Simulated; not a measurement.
# Sr2Cr2Te4, PBE: a self-consistent calculation at fixed positions

Program: an electronic-structure code (development build), plane waves with its own PAW datasets. The cell is a known structure type with other elements put in, at an estimated volume. It was generated, and needn't be a real material.

## Input

Lengths are in Å, energies in eV and positions fractional. Keys for the starting density, mixing and convergence are left out.

```yaml
crystal:
  lattice:
    - [4.142215, 0.0, 0.0]
    - [2.071107, -12.162403, 0.0]
    - [0.0, 0.0, -4.144161]
  atoms:
    - { symbol: Sr, position: [0.17718, 0.64564, 0.75] }
    - { symbol: Sr, position: [0.82282, 0.35436, 0.25] }
    - { symbol: Cr, position: [0.29623, 0.40754, 0.75] }
    - { symbol: Cr, position: [0.70377, 0.59246, 0.25] }
    - { symbol: Te, position: [0.92738, 0.14524, 0.75] }
    - { symbol: Te, position: [0.07262, 0.85476, 0.25] }
    - { symbol: Te, position: [0.57285, 0.8543, 0.75] }
    - { symbol: Te, position: [0.42715, 0.1457, 0.25] }
kpoints:
  mp_grid: { grid: [5, 2, 4], shift: [0.0, 0.5, 0.5] }
magnetization:
  spin_polarized: false
scf:
  occupations: { method: fermi_dirac }
  lower_state_search: "off"
hamiltonian:
  pseudopotentials: { kind: paw }
  xc: pbe
basis:
  ecutwfc: 420
```

## Result

- Free energy: -41755.1162 eV per cell, -5219.3895 eV per atom (its zero depends on the PAW datasets)
- Energy extrapolated to zero smearing: -41754.7852 eV per cell
- Valence electrons: 112
- k-points at the start of the run: 10
- Spin: not polarised

Electrons near each atom are the smooth valence density's integral over a sphere (radii in Å: Sr 1.40, Cr 1.40, Te 1.40). The spheres may overlap, only waves up to 11 Å⁻¹ are summed, and the values aren't ionic charges.

| Atom | Electrons |
|---|---|
| Sr 1 | 8.27 |
| Sr 2 | 8.27 |
| Cr 3 | 12.93 |
| Cr 4 | 12.93 |
| Te 5 | 14.14 |
| Te 6 | 14.14 |
| Te 7 | 14.14 |
| Te 8 | 14.14 |

Long-wave Fourier components of the smooth valence density, as its integral over the cell times exp(-iG·r), in electrons:

| h k l | d, Å | Re | Im |
|---|---|---|---|
| 0 1 0 | 12.162 | 3.33 | 0.00 |
| 0 2 0 | 6.081 | -8.00 | 0.00 |
| 1 1 0 | 4.083 | -0.73 | 0.00 |
| 1 0 0 | 4.083 | -0.73 | 0.00 |
| 0 3 0 | 4.054 | -27.5 | 0.00 |
| 0 1 1 | 3.923 | 2.16 | 0.00 |
| 0 1 -1 | 3.923 | -2.16 | 0.00 |
| 1 2 0 | 3.689 | 4.85 | 0.00 |
| 1 -1 0 | 3.689 | 4.85 | 0.00 |
| 0 2 1 | 3.425 | -8.15 | 0.00 |
| 0 2 -1 | 3.425 | 8.15 | 0.00 |
| 1 -2 0 | 3.154 | -11.7 | 0.00 |
| 1 3 0 | 3.154 | -11.7 | 0.00 |
| 0 4 0 | 3.041 | -53.5 | 0.00 |

This state isn't known to be the ground state.
